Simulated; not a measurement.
# V2O2, PBE +U: a self-consistent calculation at fixed positions

Program: an electronic-structure code (development build), plane waves with its own PAW datasets. The cell is a known structure type with other elements put in, at an estimated volume. It was generated, and needn't be a real material.

## Input

Lengths are in Å, energies in eV and positions fractional. Keys for the starting density, mixing and convergence are left out.

```yaml
crystal:
  lattice:
    - [4.34043303, 2.17021651, 2.17021651]
    - [2.17021651, 4.34043303, 2.17021651]
    - [2.17021651, 2.17021651, 4.34043303]
  atoms:
    - { symbol: V, position: [0.0, 0.0, 0.0], spin: 3.0 }
    - { symbol: V, position: [0.5, 0.5, 0.5], spin: -3.0 }
    - { symbol: O, position: [0.25, 0.25, 0.25] }
    - { symbol: O, position: [0.75, 0.75, 0.75] }
kpoints:
  mp_grid: { grid: [7, 7, 7], shift: [0.5, 0.5, 0.5] }
magnetization:
  spin_polarized: true
scf:
  occupations: { method: fermi_dirac, width: 0.0136 }
hamiltonian:
  pseudopotentials: { kind: paw }
  xc: pbe
  hubbard:
    projectors: all-electron-ortho-atomic
    sites: [{ species: V, l: d, u_eff: 3.14 }]
basis:
  ecutwfc: 420
```

## Result

- Free energy: -6958.4612 eV per cell, -1739.6153 eV per atom (its zero depends on the PAW datasets)
- Energy extrapolated to zero smearing: -6958.4612 eV per cell
- Valence electrons: 38
- k-points at the start of the run: 44
- Spin: collinear
- Total spin moment of the cell: about 0.0 μB

Electrons near each atom are the smooth valence density's integral over a sphere (radii in Å: V 1.40, O 0.95). The spheres may overlap, only waves up to 11 Å⁻¹ are summed, and the values aren't ionic charges. The spin moments are the program's own, from other spheres that don't overlap.

| Atom | Electrons | Spin moment, μB |
|---|---|---|
| V 1 | 12.32 | 2.24 |
| V 2 | 12.32 | -2.24 |
| O 3 | 5.77 | 0.00 |
| O 4 | 5.77 | 0.00 |

Long-wave Fourier components of the smooth valence density, as its integral over the cell times exp(-iG·r), in electrons:

| h k l | d, Å | Re | Im |
|---|---|---|---|
| 0 1 1 | 2.506 | 6.78 | 0.00 |
| 1 0 1 | 2.506 | 6.78 | 0.00 |
| 1 1 0 | 2.506 | 6.78 | 0.00 |
| 2 2 2 | 2.506 | 6.80 | 0.00 |
| 1 1 2 | 2.170 | 19.5 | 0.00 |
| 1 2 1 | 2.170 | 19.5 | 0.00 |
| 2 1 1 | 2.170 | 19.5 | 0.00 |
| 0 1 -1 | 1.535 | 11.7 | 0.00 |
| 1 0 -1 | 1.535 | 11.7 | 0.00 |
| 1 -1 0 | 1.535 | 11.7 | 0.00 |
| 3 3 2 | 1.535 | 11.8 | 0.00 |
| 2 3 3 | 1.535 | 11.8 | 0.00 |
| 3 2 3 | 1.535 | 11.8 | 0.00 |
| 0 0 2 | 1.309 | 3.12 | 0.00 |

This state isn't known to be the ground state.
